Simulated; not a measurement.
# Co2Ge2Ce2, r2SCAN +U: a self-consistent calculation at fixed positions

Program: an electronic-structure code (development build), plane waves with its own PAW datasets. The cell is a known structure type with other elements put in, at an estimated volume. It was generated, and needn't be a real material.

## Input

Lengths are in Å, energies in eV and positions fractional. Keys for the starting density, mixing and convergence are left out.

```yaml
crystal:
  lattice:
    - [4.281724, 0.0, 0.0]
    - [-2.140862, 3.708086, 0.0]
    - [0.0, 0.0, 7.879127]
  atoms:
    - { symbol: Co, position: [0.3333, 0.6667, 0.25] }
    - { symbol: Co, position: [0.6666, 0.3333, 0.75] }
    - { symbol: Ge, position: [0.3333, 0.6667, 0.75] }
    - { symbol: Ge, position: [0.6666, 0.3333, 0.25] }
    - { symbol: Ce, position: [0.0, 0.0, 0.0] }
    - { symbol: Ce, position: [0.0, 0.0, 0.5] }
  symmetry: { detect: false, time_reversal: true }
kpoints:
  mp_grid: { grid: [5, 5, 3], shift: [0.0, 0.0, 0.5] }
magnetization:
  spin_polarized: false
scf:
  occupations: { method: fermi_dirac }
  lower_state_search: standard
hamiltonian:
  pseudopotentials: { kind: paw }
  xc: r2scan
  hubbard:
    projectors: atomic
    sites:
      - { species: Ce, l: f, u_eff: 3.77 }
      - { species: Co, l: d, u_eff: 2.69 }
basis:
  ecutwfc: 500
```

## Result

- Free energy: -32043.9354 eV per cell, -5340.6559 eV per atom (its zero depends on the PAW datasets)
- Valence electrons: 86
- Spin: not polarised

Electrons near each atom are the smooth valence density's integral over a sphere (radii in Å: Co 1.39, Ge 1.40, Ce 1.40). The spheres may overlap, only waves up to 11 Å⁻¹ are summed, and the values aren't ionic charges.

| Atom | Electrons |
|---|---|
| Co 1 | 16.68 |
| Co 2 | 16.68 |
| Ge 3 | 13.10 |
| Ge 4 | 13.10 |
| Ce 5 | 9.28 |
| Ce 6 | 9.28 |

Eigenvalues of the Hubbard occupation matrices (for one spin):

- Co 1 3d: 0.83 0.83 0.84 0.85 0.86
- Co 2 3d: 0.83 0.83 0.84 0.85 0.86
- Ce 5 4f: 0.01 0.01 0.02 0.02 0.02 0.03 0.38
- Ce 6 4f: 0.01 0.01 0.02 0.02 0.02 0.03 0.38

Long-wave Fourier components of the smooth valence density, as the integral over the cell of the density times exp(-iG·r), in electrons:

| h k l | d, Å | Re | Im |
|---|---|---|---|
| 0 0 2 | 3.940 | -37.7 | 0.00 |
| 0 1 0 | 3.708 | -12.6 | 0.00 |
| 1 0 0 | 3.708 | -12.6 | -0.01 |
| 1 -1 0 | 3.708 | -12.6 | -0.01 |
| 0 1 1 | 3.355 | 5.34 | 0.00 |
| 0 1 -1 | 3.355 | -5.33 | 0.00 |
| 1 0 1 | 3.355 | -5.33 | 0.00 |
| 1 0 -1 | 3.355 | 5.33 | 0.00 |
| 1 -1 1 | 3.355 | 5.33 | 0.00 |
| 1 -1 -1 | 3.355 | -5.34 | 0.00 |
| 0 1 2 | 2.700 | 28.3 | 0.00 |
| 0 1 -2 | 2.700 | 28.3 | 0.00 |
| 1 0 2 | 2.700 | 28.3 | 0.01 |
| 1 0 -2 | 2.700 | 28.3 | 0.01 |

This state isn't known to be the ground state. Spin polarisation was switched off, and a magnetic state may lie much lower.
